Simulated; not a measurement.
# Ba2ZnN2, r2SCAN: a self-consistent calculation at fixed positions

Program: an electronic-structure code (development build), plane waves with its own PAW datasets. The cell is a slab in vacuum. It was generated, and needn't be a real material.

## Input

Lengths are in Å, energies in eV and positions fractional. Keys for the starting density, mixing and convergence are left out.

```yaml
crystal:
  lattice:
    - [9.324081, 0.0, 0.0]
    - [0.951294, -4.022832, 0.0]
    - [0.0, 0.0, 18.96699129]
  atoms:
    - { symbol: Ba, position: [0.396483, 0.286422, 0.45848149] }
    - { symbol: Ba, position: [0.739245, 0.606105, 0.44814699] }
    - { symbol: Zn, position: [0.121087, 0.941131, 0.47109137] }
    - { symbol: "N", position: [0.919868, 0.010784, 0.5367457] }
    - { symbol: "N", position: [0.514671, 0.783641, 0.55185301] }
kpoints:
  mp_grid: { grid: [2, 5, 1], shift: [0.5, 0.0, 0.0] }
magnetization:
  spin_polarized: false
scf:
  occupations: { method: fermi_dirac }
  lower_state_search: "off"
hamiltonian:
  pseudopotentials: { kind: paw }
  xc: r2scan
efield:
  axis: 3
  dipole_correction: true
  amplitude: -0.123
basis:
  ecutwfc: 500
```

## Result

- Free energy: -16016.3861 eV per cell, -3203.2772 eV per atom (its zero depends on the PAW datasets)
- Energy extrapolated to zero smearing: -16016.2375 eV per cell
- Valence electrons: 42
- k-points at the start of the run: 5
- Spin: not polarised

Electrons near each atom are the smooth valence density's integral over a sphere (radii in Å: Ba 1.40, Zn 1.40, N 1.02). The spheres may overlap, only waves up to 11 Å⁻¹ are summed, and the values aren't ionic charges.

| Atom | Electrons |
|---|---|
| Ba 1 | 7.38 |
| Ba 2 | 7.33 |
| Zn 3 | 10.99 |
| N 4 | 4.29 |
| N 5 | 4.32 |

Long-wave Fourier components of the smooth valence density, as its integral over the cell times exp(-iG·r), in electrons:

| h k l | d, Å | Re | Im |
|---|---|---|---|
| 0 0 1 | 18.967 | -39.7 | -4.69 |
| 0 0 2 | 9.483 | 33.5 | 8.23 |
| 1 0 0 | 9.074 | 0.31 | -1.72 |
| 1 0 1 | 8.185 | -1.56 | 1.73 |
| 1 0 -1 | 8.185 | 0.15 | 2.21 |
| 1 0 2 | 6.556 | 3.55 | -1.97 |
| 1 0 -2 | 6.556 | -0.14 | -3.21 |
| 0 0 3 | 6.322 | -25.0 | -10.1 |
| 1 0 3 | 5.187 | -5.92 | 2.17 |
| 1 0 -3 | 5.187 | 0.06 | 4.44 |
| 0 0 4 | 4.742 | 16.1 | 10.5 |
| 2 0 0 | 4.537 | 2.94 | -2.32 |
| 2 0 1 | 4.412 | -4.17 | 5.64 |
| 2 0 -1 | 4.412 | -1.65 | -0.87 |

This state isn't known to be the ground state.
